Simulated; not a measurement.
# N4P2Li2, a composed functional: a self-consistent calculation at fixed positions

Program: an electronic-structure code (development build), plane waves with its own PAW datasets. The cell is a crystal's, with a point defect. It was generated, and needn't be a real material. It carries a charge of -1 e.

## Input

Lengths are in Å, energies in eV and positions fractional. Keys for the starting density, mixing and convergence are left out.

```yaml
crystal:
  lattice:
    - [0.072005, 4.75428, 0.063108]
    - [4.74798, 0.072005, -0.151817]
    - [2.528095, 2.364049, -3.707608]
  atoms:
    - { symbol: "N", position: [0.381737, 0.293011, 0.710995] }
    - { symbol: "N", position: [0.707677, 0.114954, 0.230507] }
    - { symbol: "N", position: [0.912024, 0.968187, 0.742763] }
    - { symbol: P, position: [0.055227, 0.618518, 0.265581] }
    - { symbol: "N", position: [0.988084, 0.950217, 0.057657] }
    - { symbol: P, position: [0.775799, 0.251211, 0.497184] }
    - { symbol: Li, position: [0.479787, 0.501155, 0.001823] }
    - { symbol: Li, position: [0.298151, 0.742101, 0.480201] }
kpoints:
  mp_grid: { grid: [3, 3, 3], shift: [0, 0, 0] }
magnetization:
  spin_polarized: false
scf:
  occupations: { method: fermi_dirac }
hamiltonian:
  pseudopotentials: { kind: paw }
  xc: { preset: r2scan0, exx: 0.326 }
total_charge: -1
basis:
  ecutwfc: 500
```

## Result

The hybrid ran on the mesh above. Its free energy and density were then corrected to a 5×5×5 mesh, by adding the change that an r2SCAN run showed between the two meshes.

- Free energy: -3447.6858 eV per cell, -430.9607 eV per atom (its zero depends on the PAW datasets)
- Valence electrons: 37
- k-points at the start of the run: 14
- Spin: not polarised

Electrons near each atom are the smooth valence density's integral over a sphere (radii in Å: N 1.02, P 1.39, Li 1.40). The spheres may overlap, only waves up to 11 Å⁻¹ are summed, and the values aren't ionic charges.

| Atom | Electrons |
|---|---|
| N 1 | 4.91 |
| N 2 | 4.85 |
| N 3 | 5.03 |
| P 4 | 7.03 |
| N 5 | 5.20 |
| P 6 | 7.08 |
| Li 7 | 3.24 |
| Li 8 | 3.57 |

Long-wave Fourier components of the smooth valence density, as the integral over the cell of the density times exp(-iG·r), in electrons:

| h k l | d, Å | Re | Im |
|---|---|---|---|
| 0 1 1 | 4.100 | 5.04 | 2.91 |
| 1 0 0 | 4.036 | 3.58 | 2.84 |
| 1 0 1 | 3.934 | 5.03 | -1.63 |
| 0 1 0 | 3.864 | 4.90 | -3.06 |
| 0 0 1 | 3.656 | 0.06 | -0.41 |
| 1 1 1 | 3.410 | 1.51 | 0.80 |
| 1 -1 0 | 3.303 | 2.76 | 0.94 |
| 1 -1 -1 | 2.534 | 4.41 | -8.68 |
| 1 1 2 | 2.527 | 7.26 | -8.99 |
| 1 1 0 | 2.462 | 7.99 | 8.43 |
| 1 -1 1 | 2.376 | 6.89 | 6.80 |
| 2 0 1 | 2.376 | -1.17 | 0.70 |
| 0 2 1 | 2.369 | 0.81 | 0.06 |
| 0 1 2 | 2.227 | -4.49 | 2.05 |

This state isn't known to be the ground state.
